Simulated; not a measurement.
# In8Ni2La2F, r2SCAN: a self-consistent calculation at fixed positions

Program: an electronic-structure code (development build), plane waves with its own PAW datasets. The cell is a crystal's, with a point defect. It was generated, and needn't be a real material.

## Input

Lengths are in Å, energies in eV and positions fractional. Keys for the starting density, mixing and convergence are left out.

```yaml
crystal:
  lattice:
    - [4.696113, 0.027953, 0.011295]
    - [2.295371, -8.557719, 0.161648]
    - [-0.018198, 0.13335, -7.346449]
  atoms:
    - { symbol: In, position: [0.501444, 0.001137, 0.004341] }
    - { symbol: In, position: [0.497394, 0.001398, 0.498548] }
    - { symbol: Ni, position: [0.774288, 0.451246, 0.750442] }
    - { symbol: Ni, position: [0.219197, 0.552181, 0.244036] }
    - { symbol: In, position: [0.317727, 0.376687, 0.951864] }
    - { symbol: In, position: [0.688066, 0.628657, 0.451494] }
    - { symbol: In, position: [0.687036, 0.624627, 0.050167] }
    - { symbol: In, position: [0.314245, 0.375387, 0.542954] }
    - { symbol: La, position: [0.12127, 0.763814, 0.745981] }
    - { symbol: La, position: [0.871134, 0.239878, 0.245413] }
    - { symbol: In, position: [0.925614, 0.149427, 0.752877] }
    - { symbol: In, position: [0.083771, 0.84626, 0.253349] }
    - { symbol: F, position: [0.399744, 0.939392, 0.25722] }
kpoints:
  mp_grid: { grid: [4, 2, 3], shift: [0.5, 0.5, 0.0] }
magnetization:
  spin_polarized: false
scf:
  occupations: { method: gaussian, width: 0.0807 }
  lower_state_search: "off"
hamiltonian:
  pseudopotentials: { kind: paw }
  xc: r2scan
total_charge: -2
basis:
  ecutwfc: 500
```

## Result

- Free energy: -69903.3098 eV per cell, -5377.1777 eV per atom (its zero depends on the PAW datasets)
- Energy extrapolated to zero smearing: -69903.3038 eV per cell
- Valence electrons: 171
- k-points at the start of the run: 12
- Spin: not polarised

Electrons near each atom are the smooth valence density's integral over a sphere (radii in Å: In 1.40, Ni 1.38, La 1.40, F 0.96). The spheres may overlap, only waves up to 11 Å⁻¹ are summed, and the values aren't ionic charges.

| Atom | Electrons |
|---|---|
| In 1 | 11.61 |
| In 2 | 11.72 |
| Ni 3 | 17.61 |
| Ni 4 | 17.66 |
| In 5 | 11.57 |
| In 6 | 11.57 |
| In 7 | 11.59 |
| In 8 | 11.55 |
| La 9 | 8.23 |
| La 10 | 8.25 |
| In 11 | 11.54 |
| In 12 | 11.92 |
| F 13 | 6.99 |

Long-wave Fourier components of the smooth valence density, as its integral over the cell times exp(-iG·r), in electrons:

| h k l | d, Å | Re | Im |
|---|---|---|---|
| 0 1 0 | 8.567 | -21.3 | 3.12 |
| 0 0 1 | 7.343 | 0.24 | -7.54 |
| 0 1 -1 | 5.678 | -24.8 | 4.95 |
| 0 1 1 | 5.478 | 22.6 | -6.43 |
| 1 0 0 | 4.543 | -8.12 | -3.61 |
| 1 1 0 | 4.515 | -5.51 | -4.85 |
| 0 2 0 | 4.284 | 29.9 | 3.49 |
| 1 0 1 | 3.871 | -24.0 | 5.32 |
| 1 1 -1 | 3.871 | -15.2 | -3.34 |
| 1 0 -1 | 3.855 | 24.3 | -4.57 |
| 1 1 1 | 3.821 | 16.7 | 4.39 |
| 0 2 -1 | 3.760 | 9.88 | 2.50 |
| 0 0 2 | 3.671 | -16.8 | -0.42 |
| 1 -1 0 | 3.649 | -9.08 | -2.43 |

This state isn't known to be the ground state.
